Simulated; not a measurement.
# Si2Ni2Pr, r2SCAN: a self-consistent calculation at fixed positions

Program: an electronic-structure code (development build), plane waves with its own PAW datasets. The cell is strained, with displaced atoms. It was generated, and needn't be a real material.

## Input

Lengths are in Å, energies in eV and positions fractional. Keys for the starting density, mixing and convergence are left out.

```yaml
crystal:
  lattice:
    - [0.007525, 3.980797, 0.038113]
    - [4.030424, 0.007525, -0.042481]
    - [2.069496, 1.948834, -4.797371]
  atoms:
    - { symbol: Si, position: [0.354198, 0.358942, 0.223585] }
    - { symbol: Si, position: [0.650856, 0.611386, 0.745541] }
    - { symbol: Ni, position: [0.211618, 0.68656, 0.515195] }
    - { symbol: Ni, position: [0.777198, 0.259402, 0.489461] }
    - { symbol: Pr, position: [0.009824, 0.944119, 0.022634] }
kpoints:
  mp_grid: { grid: [5, 5, 4], shift: [0.0, 0.0, 0.0] }
magnetization:
  spin_polarized: true
scf:
  occupations: { method: fermi_dirac }
hamiltonian:
  pseudopotentials: { kind: paw }
  xc: r2scan
basis:
  ecutwfc: 500
```

## Result

- Free energy: -19920.6598 eV per cell, -3984.1320 eV per atom (its zero depends on the PAW datasets)
- Energy extrapolated to zero smearing: -19920.5910 eV per cell
- Valence electrons: 57
- k-points at the start of the run: 51
- Spin: collinear
- Total spin moment of the cell: about 2.1 μB

Electrons near each atom are the smooth valence density's integral over a sphere (radii in Å: Si 1.40, Ni 1.38, Pr 1.40). The spheres may overlap, only waves up to 11 Å⁻¹ are summed, and the values aren't ionic charges. The spin moments are the program's own, from other spheres that don't overlap.

| Atom | Electrons | Spin moment, μB |
|---|---|---|
| Si 1 | 3.81 | -0.01 |
| Si 2 | 3.90 | -0.01 |
| Ni 3 | 17.99 | 0.01 |
| Ni 4 | 17.98 | 0.01 |
| Pr 5 | 10.54 | 1.95 |

Long-wave Fourier components of the smooth valence density, as its integral over the cell times exp(-iG·r), in electrons:

| h k l | d, Å | Re | Im |
|---|---|---|---|
| 0 0 1 | 4.794 | -22.6 | -0.79 |
| 0 1 1 | 3.743 | 8.85 | 1.70 |
| 1 0 0 | 3.701 | 11.3 | -0.22 |
| 0 1 0 | 3.687 | -2.37 | 1.13 |
| 1 0 1 | 3.651 | 0.36 | -1.78 |
| 1 1 1 | 2.837 | -17.6 | -3.66 |
| 1 -1 0 | 2.826 | -19.8 | 1.32 |
| 0 1 2 | 2.530 | 3.21 | 0.24 |
| 1 0 -1 | 2.515 | -2.06 | -0.12 |
| 0 1 -1 | 2.479 | 11.6 | 3.28 |
| 1 0 2 | 2.469 | 5.29 | -1.27 |
| 1 -1 -1 | 2.465 | 28.0 | -3.96 |
| 1 1 2 | 2.443 | 27.2 | 4.20 |
| 1 1 0 | 2.441 | 25.1 | 5.58 |

This state isn't known to be the ground state. An open f shell has many self-consistent states, and a run often ends in a higher one.
